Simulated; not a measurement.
# PbSSc3, PBE with spin-orbit coupling: a self-consistent calculation at fixed positions

Program: an electronic-structure code (development build), plane waves with its own PAW datasets. The cell is a crystal's, with a point defect. It was generated, and needn't be a real material.

## Input

Lengths are in Å, energies in eV and positions fractional. Keys for the starting density, mixing and convergence are left out.

```yaml
crystal:
  lattice:
    - [4.916215, 0.023437, 0.098159]
    - [0.023437, 4.950105, -0.131072]
    - [0.098159, -0.131072, 4.963201]
  atoms:
    - { symbol: Pb, position: [0.022024, 0.011878, 0.992156] }
    - { symbol: S, position: [0.50756, 0.441453, 0.507757] }
    - { symbol: Sc, position: [0.958376, 0.473939, 0.493951] }
    - { symbol: Sc, position: [0.490337, 0.002404, 0.498728] }
    - { symbol: Sc, position: [0.469443, 0.553616, 0.042928] }
kpoints:
  mp_grid: { grid: [4, 4, 4], shift: [0.0, 0.0, 0.0] }
magnetization:
  noncollinear: true
  spin_orbit: true
scf:
  occupations: { method: fermi_dirac }
hamiltonian:
  pseudopotentials: { kind: paw_fr }
  xc: pbe
basis:
  ecutwfc: 420
```

## Result

- Free energy: -19257.6864 eV per cell, -3851.5373 eV per atom (its zero depends on the PAW datasets)
- Energy extrapolated to zero smearing: -19257.5947 eV per cell
- Valence electrons: 53
- k-points at the start of the run: 36
- Spin: spinor wavefunctions, with every site's spin moment under 0.01 μB

Electrons near each atom are the smooth valence density's integral over a sphere (radii in Å: Pb 1.40, S 1.32, Sc 1.40). The spheres may overlap, only waves up to 11 Å⁻¹ are summed, and the values aren't ionic charges.

| Atom | Electrons |
|---|---|
| Pb 1 | 12.07 |
| S 2 | 5.84 |
| Sc 3 | 9.68 |
| Sc 4 | 9.74 |
| Sc 5 | 9.56 |

Long-wave Fourier components of the smooth valence density, as its integral over the cell times exp(-iG·r), in electrons:

| h k l | d, Å | Re | Im |
|---|---|---|---|
| 0 0 1 | 4.955 | -2.55 | -2.01 |
| 0 1 0 | 4.945 | -1.30 | -1.08 |
| 1 0 0 | 4.913 | -2.41 | -1.22 |
| 0 1 -1 | 3.597 | 4.67 | 1.87 |
| 1 0 1 | 3.561 | 5.33 | -2.19 |
| 1 1 0 | 3.505 | 5.15 | -5.10 |
| 1 -1 0 | 3.466 | 3.60 | 0.43 |
| 1 0 -1 | 3.421 | 5.58 | -5.94 |
| 0 1 1 | 3.411 | 5.76 | 6.31 |
| 1 -1 1 | 2.932 | 23.4 | 4.07 |
| 1 1 -1 | 2.874 | 22.3 | 0.56 |
| 1 1 1 | 2.849 | 21.5 | -1.24 |
| 1 -1 -1 | 2.757 | 20.4 | 5.09 |
| 0 0 2 | 2.478 | 22.8 | -1.74 |

This state isn't known to be the ground state.
